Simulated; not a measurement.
# PtCoF6, PBE +U: a self-consistent calculation at fixed positions

Program: an electronic-structure code (development build), plane waves with its own PAW datasets. The cell is strained, with displaced atoms. It was generated, and needn't be a real material.

## Input

Lengths are in Å, energies in eV and positions fractional. Keys for the starting density, mixing and convergence are left out.

```yaml
crystal:
  lattice:
    - [5.161623, -0.012836, -0.034181]
    - [-2.591928, 4.428681, 0.050934]
    - [-0.024058, -2.912193, 4.421155]
  atoms:
    - { symbol: Pt, position: [0.971292, 0.954556, 0.999072] }
    - { symbol: Co, position: [0.493632, 0.995211, 0.446089] }
    - { symbol: F, position: [0.241682, 0.870075, 0.755653] }
    - { symbol: F, position: [0.856529, 0.114057, 0.787631] }
    - { symbol: F, position: [0.645312, 0.521624, 0.755947] }
    - { symbol: F, position: [0.729919, 0.063228, 0.203142] }
    - { symbol: F, position: [0.110212, 0.866828, 0.244057] }
    - { symbol: F, position: [0.356877, 0.455132, 0.218238] }
kpoints:
  mp_grid: { grid: [4, 5, 4], shift: [0.0, 0.0, 0.5] }
magnetization:
  spin_polarized: true
scf:
  occupations: { method: gaussian, width: 0.0101 }
hamiltonian:
  pseudopotentials: { kind: paw }
  xc: pbe
  hubbard:
    projectors: all-electron-ortho-atomic
    sites: [{ species: Co, l: d, u_eff: 5.3 }]
basis:
  ecutwfc: 420
```

## Result

- Free energy: -22491.3861 eV per cell, -2811.4233 eV per atom (its zero depends on the PAW datasets)
- Energy extrapolated to zero smearing: -22491.3861 eV per cell
- Valence electrons: 77
- k-points at the start of the run: 40
- Spin: collinear
- Total spin moment of the cell: about 3.0 μB

Electrons near each atom are the smooth valence density's integral over a sphere (radii in Å: Pt 1.40, Co 1.39, F 0.96). The spheres may overlap, only waves up to 11 Å⁻¹ are summed, and the values aren't ionic charges. The spin moments are the program's own, from other spheres that don't overlap.

| Atom | Electrons | Spin moment, μB |
|---|---|---|
| Pt 1 | 18.65 | 0.02 |
| Co 2 | 16.59 | 2.48 |
| F 3 | 6.70 | 0.02 |
| F 4 | 6.75 | 0.01 |
| F 5 | 6.93 | 0.02 |
| F 6 | 6.90 | 0.03 |
| F 7 | 6.87 | 0.03 |
| F 8 | 6.72 | 0.02 |

Eigenvalues of the Hubbard occupation matrices (spin up; spin down):

- Co 2 3d: 0.99 0.99 1.00 1.00 1.00; 0.04 0.07 0.09 0.99 1.00

Long-wave Fourier components of the smooth valence density, as the integral over the cell of the density times exp(-iG·r), in electrons:

| h k l | d, Å | Re | Im |
|---|---|---|---|
| 0 0 1 | 4.443 | 5.46 | -4.39 |
| 1 -1 0 | 4.261 | 1.30 | -1.38 |
| 1 0 0 | 4.215 | -0.42 | 2.65 |
| 0 1 -1 | 4.177 | 1.83 | 7.26 |
| 0 1 0 | 3.712 | 31.7 | 5.57 |
| 1 0 -1 | 3.706 | 31.0 | -0.19 |
| 1 -1 1 | 3.677 | 29.9 | 4.05 |
| 1 -1 -1 | 2.697 | 16.3 | -0.28 |
| 1 0 1 | 2.662 | 14.9 | 7.55 |
| 0 1 -2 | 2.641 | 13.7 | -7.38 |
| 2 -1 0 | 2.581 | 6.10 | 0.38 |
| 1 -2 1 | 2.565 | 7.20 | 1.19 |
| 1 1 -1 | 2.554 | 5.03 | 0.30 |
| 0 1 1 | 2.299 | -1.75 | -3.69 |

This state isn't known to be the ground state.
